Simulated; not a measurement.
# Y3BrGe, HSE06: a self-consistent calculation at fixed positions

Program: an electronic-structure code (development build), plane waves with its own PAW datasets. The cell is a known structure type with other elements put in, at an estimated volume. It was generated, and needn't be a real material.

## Input

Lengths are in Å, energies in eV and positions fractional. Keys for the starting density, mixing and convergence are left out.

```yaml
crystal:
  lattice:
    - [3.734082, 2.155869, 3.16]
    - [-3.734082, 2.155869, 3.16]
    - [0.0, -4.311747, 3.16]
  atoms:
    - { symbol: "Y", position: [0.50693, 0.99874, 0.50693] }
    - { symbol: "Y", position: [0.50693, 0.50693, 0.99874] }
    - { symbol: "Y", position: [0.99874, 0.50693, 0.50693] }
    - { symbol: Br, position: [0.01, 0.01, 0.01] }
    - { symbol: Ge, position: [0.53943, 0.53943, 0.53943] }
kpoints:
  mp_grid: { grid: [2, 2, 2], shift: [0, 0, 0] }
magnetization:
  spin_polarized: false
scf:
  occupations: { method: fermi_dirac }
hamiltonian:
  pseudopotentials: { kind: paw }
  xc: hse06
basis:
  ecutwfc: 420
```

## Result

The hybrid ran on the mesh above. Its free energy and density were then corrected to a 4×4×4 mesh, by adding the change that a PBE run showed between the two meshes.

- Free energy: -18634.1189 eV per cell, -3726.8238 eV per atom (its zero depends on the PAW datasets)
- Valence electrons: 54
- k-points at the start of the run: 4
- Spin: not polarised

Electrons near each atom are the smooth valence density's integral over a sphere (radii in Å: Y 1.40, Br 1.40, Ge 1.40). The spheres may overlap, only waves up to 11 Å⁻¹ are summed, and the values aren't ionic charges.

| Atom | Electrons |
|---|---|
| Y 1 | 8.87 |
| Y 2 | 8.87 |
| Y 3 | 8.87 |
| Br 4 | 5.90 |
| Ge 5 | 13.66 |

Long-wave Fourier components of the smooth valence density, as its integral over the cell times exp(-iG·r), in electrons:

| h k l | d, Å | Re | Im |
|---|---|---|---|
| 0 1 0 | 5.343 | -15.0 | 3.51 |
| 0 0 1 | 5.343 | -15.0 | 3.51 |
| 1 0 0 | 5.343 | -15.0 | 3.51 |
| 0 1 1 | 3.823 | 7.25 | -5.93 |
| 1 0 1 | 3.823 | 7.25 | -5.93 |
| 1 1 0 | 3.823 | 7.25 | -5.93 |
| 0 1 -1 | 3.734 | 8.63 | 0.00 |
| 1 0 -1 | 3.734 | 8.63 | 0.00 |
| 1 -1 0 | 3.734 | 8.63 | 0.00 |
| 1 1 1 | 3.160 | 12.1 | 4.99 |
| 1 1 -1 | 3.061 | 9.25 | 1.83 |
| 1 -1 1 | 3.061 | 9.25 | 1.83 |
| 1 -1 -1 | 3.061 | 9.25 | -1.83 |
| 0 2 0 | 2.671 | 23.6 | -5.37 |

This state isn't known to be the ground state.
